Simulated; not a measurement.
# O4Tl2K2, PBE: a self-consistent calculation at fixed positions

Program: an electronic-structure code (development build), plane waves with its own PAW datasets. The cell is a known structure type with other elements put in, at an estimated volume. It was generated, and needn't be a real material.

## Input

Lengths are in Å, energies in eV and positions fractional. Keys for the starting density, mixing and convergence are left out.

```yaml
crystal:
  lattice:
    - [3.889874, 3.925661, 0.0]
    - [3.889874, -3.925661, 0.0]
    - [3.396666, 0.0, -4.869002]
  atoms:
    - { symbol: O, position: [0.538, 0.906, 0.726] }
    - { symbol: O, position: [0.094, 0.462, 0.774] }
    - { symbol: O, position: [0.462, 0.094, 0.274] }
    - { symbol: O, position: [0.906, 0.538, 0.226] }
    - { symbol: Tl, position: [0.1447, 0.8553, 0.75] }
    - { symbol: Tl, position: [0.8553, 0.1447, 0.25] }
    - { symbol: K, position: [0.6166, 0.3834, 0.75] }
    - { symbol: K, position: [0.3834, 0.6166, 0.25] }
kpoints:
  mp_grid: { grid: [4, 4, 4], shift: [0.0, 0.0, 0.5] }
magnetization:
  spin_polarized: false
scf:
  occupations: { method: fermi_dirac }
  lower_state_search: "off"
hamiltonian:
  pseudopotentials: { kind: paw }
  xc: pbe
basis:
  ecutwfc: 420
```

## Result

- Free energy: -28228.9461 eV per cell, -3528.6183 eV per atom (its zero depends on the PAW datasets)
- Energy extrapolated to zero smearing: -28228.8967 eV per cell
- Valence electrons: 68
- k-points at the start of the run: 20
- Spin: not polarised

Electrons near each atom are the smooth valence density's integral over a sphere (radii in Å: O 0.95, Tl 1.40, K 1.40). The spheres may overlap, only waves up to 11 Å⁻¹ are summed, and the values aren't ionic charges.

| Atom | Electrons |
|---|---|
| O 1 | 5.52 |
| O 2 | 5.52 |
| O 3 | 5.52 |
| O 4 | 5.52 |
| Tl 5 | 11.28 |
| Tl 6 | 11.28 |
| K 7 | 7.91 |
| K 8 | 7.91 |

Long-wave Fourier components of the smooth valence density, as its integral over the cell times exp(-iG·r), in electrons:

| h k l | d, Å | Re | Im |
|---|---|---|---|
| 0 1 0 | 4.952 | 0.13 | 0.00 |
| 1 0 0 | 4.952 | 0.13 | 0.00 |
| 0 1 1 | 4.656 | -12.4 | 0.00 |
| 1 0 1 | 4.656 | 12.4 | 0.00 |
| 1 -1 0 | 3.926 | -16.9 | 0.00 |
| 1 1 0 | 3.190 | 7.60 | 0.00 |
| 1 -1 1 | 3.056 | 10.6 | 0.00 |
| 1 -1 -1 | 3.056 | -10.6 | 0.00 |
| 1 1 2 | 2.891 | -9.12 | 0.00 |
| 0 1 -1 | 2.889 | 4.25 | 0.00 |
| 1 0 -1 | 2.889 | -4.25 | 0.00 |
| 0 2 1 | 2.756 | -32.4 | 0.00 |
| 2 0 1 | 2.756 | 32.4 | 0.00 |
| 0 1 2 | 2.713 | 2.34 | 0.00 |

This state isn't known to be the ground state.
